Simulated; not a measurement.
# Pt6Zn2, PBE: a self-consistent calculation at fixed positions

Program: an electronic-structure code (development build), plane waves with its own PAW datasets. The cell is a known structure type with other elements put in, then strained and with its atoms displaced. It was generated, and needn't be a real material.

## Input

Lengths are in Å, energies in eV and positions fractional. Keys for the starting density, mixing and convergence are left out.

```yaml
crystal:
  lattice:
    - [-0.011095, -0.051023, 5.951563]
    - [4.880973, -3.45463, 2.99594]
    - [4.861974, 3.412132, -3.013807]
  atoms:
    - { symbol: Pt, position: [0.474522, 0.035263, 0.452459] }
    - { symbol: Pt, position: [0.011847, 0.993261, 0.491443] }
    - { symbol: Pt, position: [0.425326, 0.544113, 0.952547] }
    - { symbol: Pt, position: [0.062529, 0.470871, 0.010733] }
    - { symbol: Zn, position: [0.507408, 0.003182, 0.983439] }
    - { symbol: Pt, position: [0.541691, 0.483812, 0.503456] }
    - { symbol: Pt, position: [0.94863, 0.527458, 0.487872] }
    - { symbol: Zn, position: [0.988064, 0.016745, 0.010116] }
kpoints:
  mp_grid: { grid: [4, 3, 3], shift: [0.0, 0.0, 0.5] }
magnetization:
  spin_polarized: false
scf:
  occupations: { method: fermi_dirac }
  lower_state_search: "off"
hamiltonian:
  pseudopotentials: { kind: paw }
  xc: pbe
basis:
  ecutwfc: 420
```

## Result

- Free energy: -81767.9292 eV per cell, -10220.9912 eV per atom (its zero depends on the PAW datasets)
- Energy extrapolated to zero smearing: -81767.7283 eV per cell
- Valence electrons: 132
- k-points at the start of the run: 19
- Spin: not polarised

Electrons near each atom are the smooth valence density's integral over a sphere (radii in Å: Pt 1.40, Zn 1.40). The spheres may overlap, only waves up to 11 Å⁻¹ are summed, and the values aren't ionic charges.

| Atom | Electrons |
|---|---|
| Pt 1 | 16.50 |
| Pt 2 | 16.49 |
| Pt 3 | 16.54 |
| Pt 4 | 16.55 |
| Zn 5 | 10.70 |
| Pt 6 | 16.51 |
| Pt 7 | 16.51 |
| Zn 8 | 10.71 |

Long-wave Fourier components of the smooth valence density, as its integral over the cell times exp(-iG·r), in electrons:

| h k l | d, Å | Re | Im |
|---|---|---|---|
| 0 1 0 | 5.607 | -9.00 | -1.57 |
| 0 0 1 | 5.561 | -9.75 | -2.30 |
| 1 0 -1 | 5.087 | -0.55 | -11.7 |
| 1 1 0 | 5.070 | 0.08 | 2.15 |
| 0 1 1 | 4.871 | -9.12 | -5.66 |
| 1 1 -1 | 4.521 | -0.56 | 1.80 |
| 1 0 0 | 4.445 | 0.33 | -5.76 |
| 0 1 -1 | 3.407 | -2.93 | 6.76 |
| 1 2 0 | 3.319 | 0.47 | 4.14 |
| 1 0 -2 | 3.309 | 0.83 | 9.89 |
| 1 -1 -1 | 3.298 | -0.06 | 25.8 |
| 1 1 1 | 3.269 | -1.39 | 14.8 |
| 2 1 -1 | 2.975 | -4.17 | 4.58 |
| 0 2 1 | 2.942 | -5.12 | -0.34 |

This state isn't known to be the ground state.
